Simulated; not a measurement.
# F6KVCs2, a composed functional: a self-consistent calculation at fixed positions

Program: an electronic-structure code (development build), plane waves with its own PAW datasets. The cell is strained, with displaced atoms. It was generated, and needn't be a real material.

## Input

Lengths are in Å, energies in eV and positions fractional. Keys for the starting density, mixing and convergence are left out.

```yaml
crystal:
  lattice:
    - [-0.271156, 4.594795, 4.492368]
    - [4.558287, -0.127944, 4.349157]
    - [4.48523, 4.378526, -0.054887]
  atoms:
    - { symbol: F, position: [0.758651, 0.212091, 0.237536] }
    - { symbol: F, position: [0.179564, 0.788343, 0.239778] }
    - { symbol: F, position: [0.212102, 0.784861, 0.800764] }
    - { symbol: F, position: [0.803083, 0.206465, 0.814268] }
    - { symbol: F, position: [0.212127, 0.215877, 0.789451] }
    - { symbol: F, position: [0.802241, 0.760542, 0.200467] }
    - { symbol: K, position: [0.48495, 0.506228, 0.487178] }
    - { symbol: V, position: [0.019551, 0.012428, 0.977561] }
    - { symbol: Cs, position: [0.260874, 0.242602, 0.231758] }
    - { symbol: Cs, position: [0.723717, 0.748724, 0.770827] }
kpoints:
  mp_grid: { grid: [4, 4, 4], shift: [0.5, 0.0, 0.5] }
magnetization:
  spin_polarized: false
scf:
  occupations: { method: fermi_dirac, width: 0.0732 }
  lower_state_search: "off"
hamiltonian:
  pseudopotentials: { kind: paw }
  xc:
    exchange: { pbe: { weight: 1.0, kappa: 0.881, mu: 0.2105 } }
    correlation: lyp
basis:
  ecutwfc: 420
```

## Result

- Free energy: -20630.8919 eV per cell, -2063.0892 eV per atom (its zero depends on the PAW datasets)
- Energy extrapolated to zero smearing: -20630.7609 eV per cell
- Valence electrons: 82
- k-points at the start of the run: 32
- Spin: not polarised

Electrons near each atom are the smooth valence density's integral over a sphere (radii in Å: F 0.96, K 1.40, V 1.40, Cs 1.40). The spheres may overlap, only waves up to 11 Å⁻¹ are summed, and the values aren't ionic charges.

| Atom | Electrons |
|---|---|
| F 1 | 6.68 |
| F 2 | 6.72 |
| F 3 | 6.72 |
| F 4 | 6.77 |
| F 5 | 6.78 |
| F 6 | 6.70 |
| K 7 | 7.88 |
| V 8 | 13.60 |
| Cs 9 | 6.69 |
| Cs 10 | 6.69 |

Long-wave Fourier components of the smooth valence density, as its integral over the cell times exp(-iG·r), in electrons:

| h k l | d, Å | Re | Im |
|---|---|---|---|
| 1 0 0 | 5.492 | 12.8 | -1.68 |
| 0 1 0 | 5.265 | 12.0 | -0.24 |
| 0 0 1 | 5.162 | 14.2 | 0.01 |
| 1 1 1 | 5.081 | 13.5 | -2.03 |
| 0 1 1 | 4.644 | 19.9 | 1.40 |
| 1 0 1 | 4.541 | 21.5 | 1.56 |
| 1 1 0 | 4.445 | 19.8 | -0.56 |
| 1 -1 0 | 3.374 | 13.0 | -2.15 |
| 1 0 -1 | 3.281 | 11.4 | -0.79 |
| 2 1 1 | 3.204 | 12.9 | 1.49 |
| 0 1 -1 | 3.149 | 11.2 | -3.06 |
| 1 2 1 | 3.145 | 10.7 | -2.34 |
| 1 1 2 | 3.133 | 12.2 | 7.12 |
| 1 -1 -1 | 2.883 | 7.30 | -2.69 |

This state isn't known to be the ground state.
